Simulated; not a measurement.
# S4, PBE: a self-consistent calculation at fixed positions

Program: an electronic-structure code (development build), plane waves with its own PAW datasets. The system is an isolated atom, molecule or cluster in a periodic box.

## Input

Lengths are in Å, energies in eV and positions fractional. Keys for the starting density, mixing and convergence are left out.

```yaml
crystal:
  lattice:
    - [11.593256, 0.0, 0.0]
    - [0.0, 11.593256, 0.0]
    - [0.0, 0.0, 11.593256]
  atoms:
    - { symbol: S, position: [0.5, 0.5, 0.5] }
    - { symbol: S, position: [0.659335536, 0.5, 0.5] }
    - { symbol: S, position: [0.420332232, 0.637988621, 0.5] }
    - { symbol: S, position: [0.420332232, 0.362011379, 0.5] }
kpoints:
  mp_grid: { grid: [1, 1, 1], shift: [0.0, 0.0, 0.0] }
magnetization:
  spin_polarized: false
scf:
  occupations: { method: fermi_dirac }
  lower_state_search: "off"
hamiltonian:
  pseudopotentials: { kind: paw }
  xc: pbe
basis:
  ecutwfc: 420
```

## Result

- Free energy: -3605.9715 eV per cell, -901.4929 eV per atom (its zero depends on the PAW datasets)
- Energy extrapolated to zero smearing: -3605.9709 eV per cell
- Valence electrons: 24
- k-points at the start of the run: 1
- Spin: not polarised

Electrons near each atom are the smooth valence density's integral over a sphere (radii in Å: S 1.32). The spheres may overlap, only waves up to 11 Å⁻¹ are summed, and the values aren't ionic charges.

| Atom | Electrons |
|---|---|
| S 1 | 6.58 |
| S 2 | 5.54 |
| S 3 | 5.54 |
| S 4 | 5.54 |

Long-wave Fourier components of the smooth valence density, as its integral over the cell times exp(-iG·r), in electrons:

| h k l | d, Å | Re | Im |
|---|---|---|---|
| 0 0 1 | 11.593 | -22.6 | 0.00 |
| 0 1 0 | 11.593 | -18.6 | 0.00 |
| 1 0 0 | 11.593 | -18.6 | -0.63 |
| 0 1 1 | 8.198 | 17.6 | 0.00 |
| 0 1 -1 | 8.198 | 17.6 | 0.00 |
| 1 0 1 | 8.198 | 17.6 | 0.59 |
| 1 0 -1 | 8.198 | 17.6 | 0.59 |
| 1 1 0 | 8.198 | 14.2 | -1.12 |
| 1 -1 0 | 8.198 | 14.2 | -1.12 |
| 1 1 1 | 6.693 | -13.4 | 1.05 |
| 1 1 -1 | 6.693 | -13.4 | 1.05 |
| 1 -1 1 | 6.693 | -13.4 | 1.05 |
| 1 -1 -1 | 6.693 | -13.4 | 1.05 |
| 0 0 2 | 5.797 | 19.0 | 0.00 |

This state isn't known to be the ground state.
